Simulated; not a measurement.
# Ir4Sb4, PBE: a self-consistent calculation at fixed positions

Program: an electronic-structure code (development build), plane waves with its own PAW datasets. The cell is a known structure type with other elements put in, then strained and with its atoms displaced. It was generated, and needn't be a real material.

## Input

Lengths are in Å, energies in eV and positions fractional. Keys for the starting density, mixing and convergence are left out.

```yaml
crystal:
  lattice:
    - [6.650016, 0.083009, 0.094485]
    - [0.074154, 6.014104, 0.118488]
    - [0.0525, 0.073698, 3.845019]
  atoms:
    - { symbol: Ir, position: [0.194374, 0.042348, 0.183754] }
    - { symbol: Ir, position: [0.820207, 0.938176, 0.778363] }
    - { symbol: Ir, position: [0.658623, 0.52765, 0.814493] }
    - { symbol: Ir, position: [0.329665, 0.475494, 0.256695] }
    - { symbol: Sb, position: [0.60249, 0.142726, 0.312857] }
    - { symbol: Sb, position: [0.346114, 0.79118, 0.861389] }
    - { symbol: Sb, position: [0.072598, 0.334705, 0.733789] }
    - { symbol: Sb, position: [0.911843, 0.729626, 0.23862] }
kpoints:
  mp_grid: { grid: [3, 3, 5], shift: [0.5, 0.0, 0.5] }
magnetization:
  spin_polarized: false
scf:
  occupations: { method: fermi_dirac }
  lower_state_search: "off"
hamiltonian:
  pseudopotentials: { kind: paw }
  xc: pbe
basis:
  ecutwfc: 420
```

## Result

- Free energy: -73674.4546 eV per cell, -9209.3068 eV per atom (its zero depends on the PAW datasets)
- Energy extrapolated to zero smearing: -73674.3752 eV per cell
- Valence electrons: 128
- k-points at the start of the run: 23
- Spin: not polarised

Electrons near each atom are the smooth valence density's integral over a sphere (radii in Å: Ir 1.40, Sb 1.40). The spheres may overlap, only waves up to 11 Å⁻¹ are summed, and the values aren't ionic charges.

| Atom | Electrons |
|---|---|
| Ir 1 | 16.41 |
| Ir 2 | 16.47 |
| Ir 3 | 15.93 |
| Ir 4 | 16.19 |
| Sb 5 | 13.19 |
| Sb 6 | 13.74 |
| Sb 7 | 13.27 |
| Sb 8 | 13.69 |

Long-wave Fourier components of the smooth valence density, as the integral over the cell of the density times exp(-iG·r), in electrons:

| h k l | d, Å | Re | Im |
|---|---|---|---|
| 1 0 0 | 6.647 | 1.13 | -2.90 |
| 0 1 0 | 6.009 | 1.90 | 6.05 |
| 1 1 0 | 4.512 | 1.77 | 5.63 |
| 1 -1 0 | 4.405 | 16.5 | 0.89 |
| 0 0 1 | 3.842 | 13.9 | -1.80 |
| 1 0 1 | 3.366 | -17.5 | -0.61 |
| 2 0 0 | 3.323 | -16.4 | 1.45 |
| 0 1 1 | 3.295 | -4.34 | 4.71 |
| 1 0 -1 | 3.288 | 15.9 | -9.18 |
| 0 1 -1 | 3.182 | 8.10 | 16.1 |
| 0 2 0 | 3.005 | 12.2 | 2.85 |
| 1 1 1 | 2.996 | 29.8 | -10.3 |
| 2 1 0 | 2.938 | -36.1 | -4.95 |
| 1 -1 -1 | 2.910 | 24.4 | -3.40 |

This state isn't known to be the ground state.
